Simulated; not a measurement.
# Rh3SmB, PBEsol: a self-consistent calculation at fixed positions

Program: an electronic-structure code (development build), plane waves with its own PAW datasets. The cell is strained, with displaced atoms. It was generated, and needn't be a real material.

## Input

Lengths are in Å, energies in eV and positions fractional. Keys for the starting density, mixing and convergence are left out.

```yaml
crystal:
  lattice:
    - [4.270138, 0.018006, -0.038394]
    - [0.018006, 4.165672, -0.023678]
    - [-0.038394, -0.023678, 4.170518]
  atoms:
    - { symbol: Rh, position: [0.998294, 0.518497, 0.491866], spin: 1, spin_axis: [-0.00921, -0.00568, 0.99994] }
    - { symbol: Rh, position: [0.496075, 0.998274, 0.475], spin: -1, spin_axis: [-0.00921, -0.00568, 0.99994] }
    - { symbol: Rh, position: [0.494417, 0.502947, 0.001248], spin: 1, spin_axis: [-0.00921, -0.00568, 0.99994] }
    - { symbol: Sm, position: [0.999064, 0.000737, 0.000822], spin: -5, spin_axis: [-0.00921, -0.00568, 0.99994] }
    - { symbol: B, position: [0.514591, 0.482138, 0.503541] }
kpoints:
  mp_grid: { grid: [4, 4, 4], shift: [0.0, 0.0, 0.0] }
magnetization:
  noncollinear: true
  spin_orbit: false
scf:
  occupations: { method: fermi_dirac, width: 0.0254 }
hamiltonian:
  pseudopotentials: { kind: paw }
  xc: pbesol
basis:
  ecutwfc: 420
```

## Result

- Free energy: -27316.3630 eV per cell, -5463.2726 eV per atom (its zero depends on the PAW datasets)
- Energy extrapolated to zero smearing: -27316.3512 eV per cell
- Valence electrons: 70
- k-points at the start of the run: 36
- Spin: spinor wavefunctions
- Total spin moment of the cell: about (0.0, 0.0, -4.8) μB

Electrons near each atom are the smooth valence density's integral over a sphere (radii in Å: Rh 1.40, Sm 1.40, B 1.15). The spheres may overlap, only waves up to 11 Å⁻¹ are summed, and the values aren't ionic charges. The spin moments are the program's own, under a smooth weight round each atom that overlaps its neighbours', so an atom can show some of a neighbour's spin and they needn't add up to the total.

| Atom | Electrons | Spin moment (x, y, z), μB |
|---|---|---|
| Rh 1 | 16.42 | 0.00, 0.00, 0.15 |
| Rh 2 | 16.48 | 0.00, 0.00, 0.14 |
| Rh 3 | 16.47 | 0.00, 0.00, 0.14 |
| Sm 4 | 13.87 | 0.05, 0.03, -4.99 |
| B 5 | 3.40 | 0.00, 0.00, 0.03 |

Long-wave Fourier components of the smooth valence density, as its integral over the cell times exp(-iG·r), in electrons:

| h k l | d, Å | Re | Im |
|---|---|---|---|
| 1 0 0 | 4.269 | -3.93 | -0.40 |
| 0 0 1 | 4.170 | -3.73 | -2.87 |
| 0 1 0 | 4.165 | -3.81 | 1.64 |
| 1 0 -1 | 3.010 | -0.77 | -1.45 |
| 1 1 0 | 2.994 | -0.64 | 0.97 |
| 1 -1 0 | 2.969 | -0.68 | -1.14 |
| 0 1 -1 | 2.964 | -0.77 | 0.10 |
| 1 0 1 | 2.957 | -0.89 | 0.80 |
| 0 1 1 | 2.930 | -0.61 | -2.12 |
| 1 1 -1 | 2.456 | 32.1 | -2.22 |
| 1 -1 -1 | 2.424 | 31.6 | 0.24 |
| 1 -1 1 | 2.413 | 31.3 | 3.63 |
| 1 1 1 | 2.408 | 31.3 | 1.22 |
| 2 0 0 | 2.135 | 28.2 | 0.97 |

This state isn't known to be the ground state. An open f shell has many self-consistent states, and a run often ends in a higher one.
